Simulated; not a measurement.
# S8Lu4Cu4Br, PBE: a self-consistent calculation at fixed positions

Program: an electronic-structure code (development build), plane waves with its own PAW datasets. The cell is a crystal's, with a point defect. It was generated, and needn't be a real material.

## Input

Lengths are in Å, energies in eV and positions fractional. Keys for the starting density, mixing and convergence are left out.

```yaml
crystal:
  lattice:
    - [14.108527, 0.140196, 0.201374]
    - [0.041688, 4.022211, -0.04407]
    - [0.09558, -0.070344, 6.442765]
  atoms:
    - { symbol: S, position: [0.458289, 0.197078, 0.760189] }
    - { symbol: S, position: [0.025786, 0.822055, 0.287225] }
    - { symbol: S, position: [0.96896, 0.233144, 0.739697] }
    - { symbol: S, position: [0.544688, 0.753236, 0.195425] }
    - { symbol: S, position: [0.296081, 0.289969, 0.205147] }
    - { symbol: S, position: [0.20704, 0.755611, 0.73991] }
    - { symbol: S, position: [0.790144, 0.257281, 0.290813] }
    - { symbol: S, position: [0.706837, 0.721098, 0.803339] }
    - { symbol: Lu, position: [0.138616, 0.27138, 0.487333] }
    - { symbol: Lu, position: [0.352876, 0.734749, 0.97384] }
    - { symbol: Lu, position: [0.632985, 0.277259, 0.99364] }
    - { symbol: Lu, position: [0.868186, 0.763023, 0.53248] }
    - { symbol: Cu, position: [0.447079, 0.256259, 0.400125] }
    - { symbol: Cu, position: [0.054786, 0.756859, 0.890243] }
    - { symbol: Cu, position: [0.950274, 0.249094, 0.121131] }
    - { symbol: Cu, position: [0.57006, 0.724036, 0.605208] }
    - { symbol: Br, position: [0.813615, 0.36196, 0.828308] }
kpoints:
  mp_grid: { grid: [2, 5, 3], shift: [0.0, 0.0, 0.5] }
magnetization:
  spin_polarized: false
scf:
  occupations: { method: fermi_dirac }
  lower_state_search: "off"
hamiltonian:
  pseudopotentials: { kind: paw }
  xc: pbe
basis:
  ecutwfc: 420
```

## Result

- Free energy: -95443.6653 eV per cell, -5614.3333 eV per atom (its zero depends on the PAW datasets)
- Energy extrapolated to zero smearing: -95443.6069 eV per cell
- Valence electrons: 231
- k-points at the start of the run: 16
- Spin: not polarised

Electrons near each atom are the smooth valence density's integral over a sphere (radii in Å: S 1.32, Lu 1.40, Cu 1.40, Br 1.40). The spheres may overlap, only waves up to 11 Å⁻¹ are summed, and the values aren't ionic charges.

| Atom | Electrons |
|---|---|
| S 1 | 5.35 |
| S 2 | 5.40 |
| S 3 | 5.56 |
| S 4 | 5.33 |
| S 5 | 5.42 |
| S 6 | 5.42 |
| S 7 | 5.33 |
| S 8 | 5.83 |
| Lu 9 | 22.69 |
| Lu 10 | 22.84 |
| Lu 11 | 22.97 |
| Lu 12 | 22.86 |
| Cu 13 | 18.25 |
| Cu 14 | 18.36 |
| Cu 15 | 18.45 |
| Cu 16 | 18.23 |
| Br 17 | 6.71 |

Long-wave Fourier components of the smooth valence density, as its integral over the cell times exp(-iG·r), in electrons:

| h k l | d, Å | Re | Im |
|---|---|---|---|
| 1 0 0 | 14.102 | 4.54 | 5.78 |
| 2 0 0 | 7.051 | 36.2 | 0.22 |
| 0 0 1 | 6.439 | 3.07 | 12.3 |
| 1 0 1 | 5.924 | -15.5 | 0.12 |
| 1 0 -1 | 5.794 | -3.38 | 0.07 |
| 2 0 1 | 4.826 | 13.8 | -5.69 |
| 3 0 0 | 4.701 | 4.42 | 6.83 |
| 2 0 -1 | 4.687 | -21.9 | 6.54 |
| 0 1 0 | 4.021 | -9.71 | -3.21 |
| 1 1 0 | 3.888 | 8.04 | -0.86 |
| 3 0 1 | 3.851 | 87.1 | -0.02 |
| 1 -1 0 | 3.846 | 5.28 | -2.80 |
| 3 0 -1 | 3.744 | 86.1 | 1.75 |
| 4 0 0 | 3.525 | -47.0 | -7.23 |

This state isn't known to be the ground state.
